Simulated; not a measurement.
# BaLa2CoO5, PBE +U: a self-consistent calculation at fixed positions

Program: an electronic-structure code (development build), plane waves with its own PAW datasets. The cell is a known structure type with other elements put in, at an estimated volume. It was generated, and needn't be a real material.

## Input

Lengths are in Å, energies in eV and positions fractional. Keys for the starting density, mixing and convergence are left out.

```yaml
crystal:
  lattice:
    - [0.0, 6.02709862, 0.0]
    - [3.87750171, 0.0, 0.0]
    - [1.93875136, 3.01354931, -5.97567256]
  atoms:
    - { symbol: Ba, position: [0.0, 0.0, 0.0] }
    - { symbol: La, position: [0.7033, 0.2033, 0.5934] }
    - { symbol: La, position: [0.2967, 0.7967, 0.4066] }
    - { symbol: Co, position: [0.5, 0.5, 0.0] }
    - { symbol: O, position: [0.5, 0.0, 0.0] }
    - { symbol: O, position: [0.109, 0.351, 0.298] }
    - { symbol: O, position: [0.593, 0.351, 0.298] }
    - { symbol: O, position: [0.891, 0.649, 0.702] }
    - { symbol: O, position: [0.407, 0.649, 0.702] }
kpoints:
  mp_grid: { grid: [4, 5, 3], shift: [0.0, 0.0, 0.5] }
magnetization:
  spin_polarized: true
scf:
  occupations: { method: fermi_dirac }
hamiltonian:
  pseudopotentials: { kind: paw }
  xc: pbe
  hubbard:
    projectors: all-electron-ortho-atomic
    sites:
      - { species: Co, l: d, u_eff: 6.63 }
      - { species: O, l: p, u_eff: 0.0 }
    v: [{ species: [Co, O], l: [d, p], v: 1.21, r_cut: 2.327 }]
basis:
  ecutwfc: 420
```

## Result

- Free energy: -26422.8546 eV per cell, -2935.8727 eV per atom (its zero depends on the PAW datasets)
- Energy extrapolated to zero smearing: -26422.8546 eV per cell
- Valence electrons: 79
- k-points at the start of the run: 31
- Spin: collinear
- Total spin moment of the cell: about 3.0 μB

Electrons near each atom are the smooth valence density's integral over a sphere (radii in Å: Ba 1.40, La 1.40, Co 1.39, O 0.95). The spheres may overlap, only waves up to 11 Å⁻¹ are summed, and the values aren't ionic charges. The spin moments are the program's own, from other spheres that don't overlap.

| Atom | Electrons | Spin moment, μB |
|---|---|---|
| Ba 1 | 7.34 | 0.00 |
| La 2 | 8.37 | 0.01 |
| La 3 | 8.37 | 0.01 |
| Co 4 | 16.57 | 2.49 |
| O 5 | 5.76 | 0.07 |
| O 6 | 5.64 | 0.04 |
| O 7 | 5.64 | 0.04 |
| O 8 | 5.64 | 0.04 |
| O 9 | 5.64 | 0.04 |

Long-wave Fourier components of the smooth valence density, as its integral over the cell times exp(-iG·r), in electrons:

| h k l | d, Å | Re | Im |
|---|---|---|---|
| 0 0 1 | 5.976 | 7.93 | 0.00 |
| 1 0 0 | 5.381 | -19.1 | 0.00 |
| 1 0 1 | 5.381 | -19.1 | 0.00 |
| 0 1 0 | 3.688 | -12.8 | 0.00 |
| 0 1 1 | 3.688 | -12.8 | 0.00 |
| 1 0 2 | 3.323 | -5.42 | 0.00 |
| 1 0 -1 | 3.323 | -5.42 | 0.00 |
| 1 1 1 | 3.261 | 3.58 | 0.00 |
| 1 -1 0 | 3.261 | 3.58 | 0.00 |
| 2 0 1 | 3.014 | 10.4 | 0.00 |
| 0 0 2 | 2.988 | 8.44 | 0.00 |
| 1 1 0 | 2.862 | 17.0 | 0.00 |
| 1 1 2 | 2.862 | 17.0 | 0.00 |
| 1 -1 1 | 2.862 | 17.0 | 0.00 |

This state isn't known to be the ground state.
